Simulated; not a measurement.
# Ga2Se4Cd, PBE: a self-consistent calculation at fixed positions

Program: an electronic-structure code (development build), plane waves with its own PAW datasets. The cell is strained, with displaced atoms. It was generated, and needn't be a real material.

## Input

Lengths are in Å, energies in eV and positions fractional. Keys for the starting density, mixing and convergence are left out.

```yaml
crystal:
  lattice:
    - [-0.017733, 5.381671, 0.050294]
    - [5.245516, -0.017733, 0.005006]
    - [2.609049, 2.633319, -5.183231]
  atoms:
    - { symbol: Ga, position: [0.780045, 0.236825, 0.499705] }
    - { symbol: Se, position: [0.371429, 0.469022, 0.702541] }
    - { symbol: Se, position: [0.566876, 0.087509, 0.266554] }
    - { symbol: Se, position: [0.916861, 0.890926, 0.713003] }
    - { symbol: Se, position: [0.105475, 0.646312, 0.305776] }
    - { symbol: Ga, position: [0.45624, 0.526587, 0.977726] }
    - { symbol: Cd, position: [0.999701, 0.994937, 0.983541] }
kpoints:
  mp_grid: { grid: [4, 4, 4], shift: [0.5, 0.0, 0.5] }
magnetization:
  spin_polarized: false
scf:
  occupations: { method: fermi_dirac }
  lower_state_search: "off"
hamiltonian:
  pseudopotentials: { kind: paw }
  xc: pbe
basis:
  ecutwfc: 420
```

## Result

- Free energy: -37697.4694 eV per cell, -5385.3528 eV per atom (its zero depends on the PAW datasets)
- Energy extrapolated to zero smearing: -37697.4694 eV per cell
- Valence electrons: 110
- k-points at the start of the run: 32
- Spin: not polarised

Electrons near each atom are the smooth valence density's integral over a sphere (radii in Å: Ga 1.40, Se 1.40, Cd 1.40). The spheres may overlap, only waves up to 11 Å⁻¹ are summed, and the values aren't ionic charges.

| Atom | Electrons |
|---|---|
| Ga 1 | 12.45 |
| Se 2 | 15.31 |
| Se 3 | 15.13 |
| Se 4 | 15.57 |
| Se 5 | 15.25 |
| Ga 6 | 12.37 |
| Cd 7 | 19.27 |

Long-wave Fourier components of the smooth valence density, as its integral over the cell times exp(-iG·r), in electrons:

| h k l | d, Å | Re | Im |
|---|---|---|---|
| 0 0 1 | 5.210 | 3.53 | 3.22 |
| 1 0 0 | 4.818 | 8.97 | 1.99 |
| 1 0 1 | 4.745 | 2.78 | -4.98 |
| 0 1 0 | 4.689 | 7.34 | 1.04 |
| 0 1 1 | 4.682 | 5.05 | 2.95 |
| 1 -1 0 | 3.769 | 12.8 | 6.92 |
| 1 1 1 | 3.744 | 13.1 | 12.0 |
| 1 -1 -1 | 3.071 | 39.2 | -42.2 |
| 1 1 0 | 3.061 | 35.6 | 40.4 |
| 1 -1 1 | 3.037 | 21.2 | 43.3 |
| 1 1 2 | 3.020 | 29.0 | -34.7 |
| 1 0 -1 | 2.943 | 0.44 | -12.2 |
| 0 1 -1 | 2.899 | 8.48 | 12.1 |
| 1 0 2 | 2.894 | 9.31 | 12.4 |

This state isn't known to be the ground state.
